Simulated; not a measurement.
# Co2Si2Te2, a composed functional: a self-consistent calculation at fixed positions

Program: an electronic-structure code (development build), plane waves with its own PAW datasets. The cell is a known structure type with other elements put in, at an estimated volume. It was generated, and needn't be a real material.

## Input

Lengths are in Å, energies in eV and positions fractional. Keys for the starting density, mixing and convergence are left out.

```yaml
crystal:
  lattice:
    - [3.465879, 0.0, 0.0]
    - [0.0, 3.465879, 0.0]
    - [0.0, 0.0, 9.188828]
  atoms:
    - { symbol: Co, position: [0.0, 0.5, 0.217], spin: 3.0 }
    - { symbol: Co, position: [0.5, 0.0, 0.783], spin: 3.0 }
    - { symbol: Si, position: [0.0, 0.0, 0.0], spin: 0.0 }
    - { symbol: Si, position: [0.5, 0.5, 0.0], spin: 0.0 }
    - { symbol: Te, position: [0.0, 0.5, 0.645], spin: 0.0 }
    - { symbol: Te, position: [0.5, 0.0, 0.355], spin: 0.0 }
kpoints:
  mp_grid: { grid: [5, 5, 2], shift: [0, 0, 0] }
magnetization:
  spin_polarized: true
scf:
  occupations: { method: fermi_dirac, width: 0.131 }
hamiltonian:
  pseudopotentials: { kind: paw }
  xc: { exchange: pbe, correlation: pbe, exx: { coeff: 0.34 } }
basis:
  ecutwfc: 420
```

## Result

- Free energy: -25490.0549 eV per cell, -4248.3425 eV per atom (its zero depends on the PAW datasets)
- Energy extrapolated to zero smearing: -25490.0463 eV per cell
- Valence electrons: 74
- k-points at the start of the run: 12
- Spin: collinear
- Total spin moment of the cell: about 3.8 μB

Electrons near each atom are the smooth valence density's integral over a sphere (radii in Å: Co 1.39, Si 1.40, Te 1.40). The spheres may overlap, only waves up to 11 Å⁻¹ are summed, and the values aren't ionic charges. The spin moments are the program's own, from other spheres that don't overlap.

| Atom | Electrons | Spin moment, μB |
|---|---|---|
| Co 1 | 16.28 | 2.35 |
| Co 2 | 16.28 | 2.35 |
| Si 3 | 3.63 | -0.03 |
| Si 4 | 3.63 | -0.03 |
| Te 5 | 14.13 | -0.21 |
| Te 6 | 14.13 | -0.21 |

Long-wave Fourier components of the smooth valence density, as its integral over the cell times exp(-iG·r), in electrons:

| h k l | d, Å | Re | Im |
|---|---|---|---|
| 0 0 1 | 9.189 | -4.63 | 0.00 |
| 0 0 2 | 4.594 | -28.4 | 0.00 |
| 0 1 1 | 3.243 | 0.00 | 9.54 |
| 0 1 -1 | 3.243 | 0.00 | -9.54 |
| 1 0 1 | 3.243 | 0.00 | -9.54 |
| 1 0 -1 | 3.243 | 0.00 | 9.54 |
| 0 0 3 | 3.063 | 5.03 | 0.00 |
| 0 1 2 | 2.767 | 0.00 | 26.5 |
| 0 1 -2 | 2.767 | 0.00 | -26.5 |
| 1 0 2 | 2.767 | 0.00 | -26.5 |
| 1 0 -2 | 2.767 | 0.00 | 26.5 |
| 1 1 0 | 2.451 | -36.7 | 0.00 |
| 1 -1 0 | 2.451 | -36.7 | 0.00 |
| 1 1 1 | 2.368 | 5.22 | 0.00 |

This state isn't known to be the ground state.
